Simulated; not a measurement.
# Al11As12, r2SCAN: a self-consistent calculation at fixed positions

Program: an electronic-structure code (development build), plane waves with its own PAW datasets. The cell is a crystal's, with a point defect. It was generated, and needn't be a real material.

## Input

Lengths are in Å, energies in eV and positions fractional. Keys for the starting density, mixing and convergence are left out.

```yaml
crystal:
  lattice:
    - [0.0, 5.60343585, 5.60343585]
    - [5.60343585, 0.0, 5.60343585]
    - [8.40515377, 8.40515377, 0.0]
  atoms:
    - { symbol: Al, position: [0.0, 0.0, 0.333333333] }
    - { symbol: Al, position: [0.0, 0.0, 0.666666667] }
    - { symbol: Al, position: [0.0, 0.5, 0.0] }
    - { symbol: Al, position: [0.0, 0.5, 0.333333333] }
    - { symbol: Al, position: [0.0, 0.5, 0.666666667] }
    - { symbol: Al, position: [0.5, 0.0, 0.0] }
    - { symbol: Al, position: [0.5, 0.0, 0.333333333] }
    - { symbol: Al, position: [0.5, 0.0, 0.666666667] }
    - { symbol: Al, position: [0.5, 0.5, 0.0] }
    - { symbol: Al, position: [0.5, 0.5, 0.333333333] }
    - { symbol: Al, position: [0.5, 0.5, 0.666666667] }
    - { symbol: As, position: [0.125, 0.125, 0.083333333], spin: 0.5 }
    - { symbol: As, position: [0.125, 0.125, 0.416666667] }
    - { symbol: As, position: [0.125, 0.125, 0.75], spin: 0.5 }
    - { symbol: As, position: [0.125, 0.625, 0.083333333], spin: 0.5 }
    - { symbol: As, position: [0.125, 0.625, 0.416666667] }
    - { symbol: As, position: [0.125, 0.625, 0.75] }
    - { symbol: As, position: [0.625, 0.125, 0.083333333], spin: 0.5 }
    - { symbol: As, position: [0.625, 0.125, 0.416666667] }
    - { symbol: As, position: [0.625, 0.125, 0.75] }
    - { symbol: As, position: [0.625, 0.625, 0.083333333] }
    - { symbol: As, position: [0.625, 0.625, 0.416666667] }
    - { symbol: As, position: [0.625, 0.625, 0.75] }
kpoints:
  mp_grid: { grid: [3, 3, 2], shift: [0.0, 0.0, 0.5] }
magnetization:
  spin_polarized: true
scf:
  occupations: { method: fermi_dirac }
hamiltonian:
  pseudopotentials: { kind: paw }
  xc: r2scan
basis:
  ecutwfc: 500
total_charge: -1
```

## Result

- Free energy: -64323.6442 eV per cell, -2796.6802 eV per atom (its zero depends on the PAW datasets)
- Energy extrapolated to zero smearing: -64323.5620 eV per cell
- Valence electrons: 214
- k-points at the start of the run: 6
- Spin: collinear

Electrons near each atom are the smooth valence density's integral over a sphere (radii in Å: Al 1.40, As 1.40). The spheres may overlap, only waves up to 11 Å⁻¹ are summed, and the values aren't ionic charges. The spin moments are the program's own, from other spheres that don't overlap.

| Atom | Electrons | Spin moment, μB |
|---|---|---|
| Al 1 | 2.28 | 0.01 |
| Al 2 | 2.29 | 0.00 |
| Al 3 | 2.27 | 0.00 |
| Al 4 | 2.28 | 0.00 |
| Al 5 | 2.28 | 0.00 |
| Al 6 | 2.27 | 0.00 |
| Al 7 | 2.28 | 0.00 |
| Al 8 | 2.28 | 0.00 |
| Al 9 | 2.27 | 0.00 |
| Al 10 | 2.27 | 0.00 |
| Al 11 | 2.27 | 0.00 |
| As 12 | 14.19 | 0.08 |
| As 13 | 14.42 | 0.02 |
| As 14 | 14.24 | 0.10 |
| As 15 | 14.20 | 0.06 |
| As 16 | 14.43 | 0.01 |
| As 17 | 14.44 | 0.00 |
| As 18 | 14.20 | 0.06 |
| As 19 | 14.43 | 0.01 |
| As 20 | 14.44 | 0.00 |
| As 21 | 14.43 | 0.00 |
| As 22 | 14.44 | 0.00 |
| As 23 | 14.44 | 0.00 |

Long-wave Fourier components of the smooth valence density, as its integral over the cell times exp(-iG·r), in electrons:

| h k l | d, Å | Re | Im |
|---|---|---|---|
| 0 0 1 | 9.705 | -2.44 | 0.02 |
| 1 1 1 | 6.863 | -2.03 | 0.04 |
| 1 0 0 | 6.470 | -1.92 | -0.10 |
| 0 1 0 | 6.470 | -1.92 | -0.10 |
| 0 1 1 | 6.470 | -2.00 | 0.03 |
| 1 0 1 | 6.470 | -2.00 | 0.03 |
| 1 1 0 | 5.603 | -1.80 | -0.04 |
| 1 1 2 | 5.603 | -1.74 | 0.10 |
| 0 0 2 | 4.853 | -1.53 | -0.10 |
| 0 1 -1 | 4.708 | -1.44 | -0.03 |
| 1 0 -1 | 4.708 | -1.44 | -0.03 |
| 0 1 2 | 4.708 | -1.50 | 0.04 |
| 1 0 2 | 4.708 | -1.50 | 0.04 |
| 1 -1 0 | 3.962 | -0.98 | 0.00 |

This state isn't known to be the ground state.
